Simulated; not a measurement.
# RbIO3, r2SCAN: a self-consistent calculation at fixed positions

Program: an electronic-structure code (development build), plane waves with its own PAW datasets. The cell is strained, with displaced atoms. It was generated, and needn't be a real material.

## Input

Lengths are in Å, energies in eV and positions fractional. Keys for the starting density, mixing and convergence are left out.

```yaml
crystal:
  lattice:
    - [4.317419, 0.052827, -0.027824]
    - [0.052827, 4.386739, 0.029394]
    - [-0.027824, 0.029394, 4.401247]
  atoms:
    - { symbol: Rb, position: [0.989561, 0.976469, 0.999531] }
    - { symbol: I, position: [0.49944, 0.523148, 0.475285] }
    - { symbol: O, position: [0.520162, 0.51728, 0.981874] }
    - { symbol: O, position: [0.00857, 0.499683, 0.526834] }
    - { symbol: O, position: [0.472403, 0.989399, 0.497813] }
kpoints:
  mp_grid: { grid: [4, 4, 4], shift: [0.5, 0.0, 0.5] }
magnetization:
  spin_polarized: false
scf:
  occupations: { method: fermi_dirac }
  lower_state_search: "off"
hamiltonian:
  pseudopotentials: { kind: paw }
  xc: r2scan
basis:
  ecutwfc: 500
```

## Result

- Free energy: -12507.2845 eV per cell, -2501.4569 eV per atom (its zero depends on the PAW datasets)
- Energy extrapolated to zero smearing: -12507.2839 eV per cell
- Valence electrons: 44
- k-points at the start of the run: 32
- Spin: not polarised

Electrons near each atom are the smooth valence density's integral over a sphere (radii in Å: Rb 1.40, I 1.40, O 0.95). The spheres may overlap, only waves up to 11 Å⁻¹ are summed, and the values aren't ionic charges.

| Atom | Electrons |
|---|---|
| Rb 1 | 7.49 |
| I 2 | 14.88 |
| O 3 | 5.56 |
| O 4 | 5.58 |
| O 5 | 5.59 |

Long-wave Fourier components of the smooth valence density, as the integral over the cell of the density times exp(-iG·r), in electrons:

| h k l | d, Å | Re | Im |
|---|---|---|---|
| 0 0 1 | 4.401 | -11.6 | -0.49 |
| 0 1 0 | 4.386 | -11.7 | 3.61 |
| 1 0 0 | 4.316 | -11.6 | -0.18 |
| 0 1 1 | 3.128 | 9.75 | -0.39 |
| 1 1 0 | 3.114 | 9.64 | -2.43 |
| 1 0 -1 | 3.102 | 9.76 | 0.03 |
| 0 1 -1 | 3.085 | 9.29 | -0.81 |
| 1 0 1 | 3.062 | 9.56 | 3.78 |
| 1 -1 0 | 3.039 | 9.47 | 0.80 |
| 1 1 1 | 2.542 | 6.21 | 0.23 |
| 1 1 -1 | 2.542 | 6.48 | 3.18 |
| 1 -1 -1 | 2.523 | 6.41 | 0.09 |
| 1 -1 1 | 2.479 | 6.55 | -2.76 |
| 0 0 2 | 2.200 | 19.2 | 2.02 |

This state isn't known to be the ground state.
